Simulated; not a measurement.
# N4Si4Os2, r2SCAN with spin-orbit coupling: a self-consistent calculation at fixed positions

Program: an electronic-structure code (development build), plane waves with its own PAW datasets. The cell is a known structure type with other elements put in, at an estimated volume. It was generated, and needn't be a real material.

## Input

Lengths are in Å, energies in eV and positions fractional. Keys for the starting density, mixing and convergence are left out.

```yaml
crystal:
  lattice:
    - [3.632082, 0.0, 0.0]
    - [0.0, 3.632082, 0.0]
    - [0.0, 0.0, 8.520589]
  atoms:
    - { symbol: "N", position: [0.0, 0.0, 0.0] }
    - { symbol: "N", position: [0.5, 0.5, 0.0] }
    - { symbol: Si, position: [0.0, 0.0, 0.5] }
    - { symbol: Si, position: [0.5, 0.5, 0.5] }
    - { symbol: "N", position: [0.0, 0.5, 0.376] }
    - { symbol: "N", position: [0.5, 0.0, 0.624] }
    - { symbol: Si, position: [0.0, 0.5, 0.131] }
    - { symbol: Si, position: [0.5, 0.0, 0.869] }
    - { symbol: Os, position: [0.0, 0.5, 0.744] }
    - { symbol: Os, position: [0.5, 0.0, 0.256] }
kpoints:
  mp_grid: { grid: [5, 5, 2], shift: [0.0, 0.0, 0.5] }
magnetization:
  noncollinear: true
  spin_orbit: true
scf:
  occupations: { method: fermi_dirac }
hamiltonian:
  pseudopotentials: { kind: paw_fr }
  xc: r2scan
total_charge: -1
basis:
  ecutwfc: 500
```

## Result

- Free energy: -26811.9567 eV per cell, -2681.1957 eV per atom (its zero depends on the PAW datasets)
- Energy extrapolated to zero smearing: -26811.8598 eV per cell
- Valence electrons: 69
- k-points at the start of the run: 6
- Spin: spinor wavefunctions, with every site's spin moment under 0.01 μB

Electrons near each atom are the smooth valence density's integral over a sphere (radii in Å: N 1.02, Si 1.40, Os 1.40). The spheres may overlap, only waves up to 11 Å⁻¹ are summed, and the values aren't ionic charges.

| Atom | Electrons |
|---|---|
| N 1 | 4.81 |
| N 2 | 4.81 |
| Si 3 | 4.01 |
| Si 4 | 4.01 |
| N 5 | 4.90 |
| N 6 | 4.90 |
| Si 7 | 3.71 |
| Si 8 | 3.71 |
| Os 9 | 14.84 |
| Os 10 | 14.84 |

Long-wave Fourier components of the smooth valence density, as its integral over the cell times exp(-iG·r), in electrons:

| h k l | d, Å | Re | Im |
|---|---|---|---|
| 0 0 1 | 8.521 | -0.53 | 0.00 |
| 0 0 2 | 4.260 | -11.7 | 0.00 |
| 0 1 1 | 3.341 | 0.00 | -13.2 |
| 0 1 -1 | 3.341 | 0.00 | 13.2 |
| 1 0 1 | 3.341 | 0.00 | 13.2 |
| 1 0 -1 | 3.341 | 0.00 | -13.2 |
| 0 0 3 | 2.840 | 10.1 | 0.00 |
| 0 1 2 | 2.764 | 0.00 | -3.30 |
| 0 1 -2 | 2.764 | 0.00 | 3.30 |
| 1 0 2 | 2.764 | 0.00 | 3.30 |
| 1 0 -2 | 2.764 | 0.00 | -3.30 |
| 1 1 0 | 2.568 | -15.1 | 0.00 |
| 1 -1 0 | 2.568 | -15.1 | 0.00 |
| 1 1 1 | 2.459 | 8.82 | 0.00 |

This state isn't known to be the ground state.
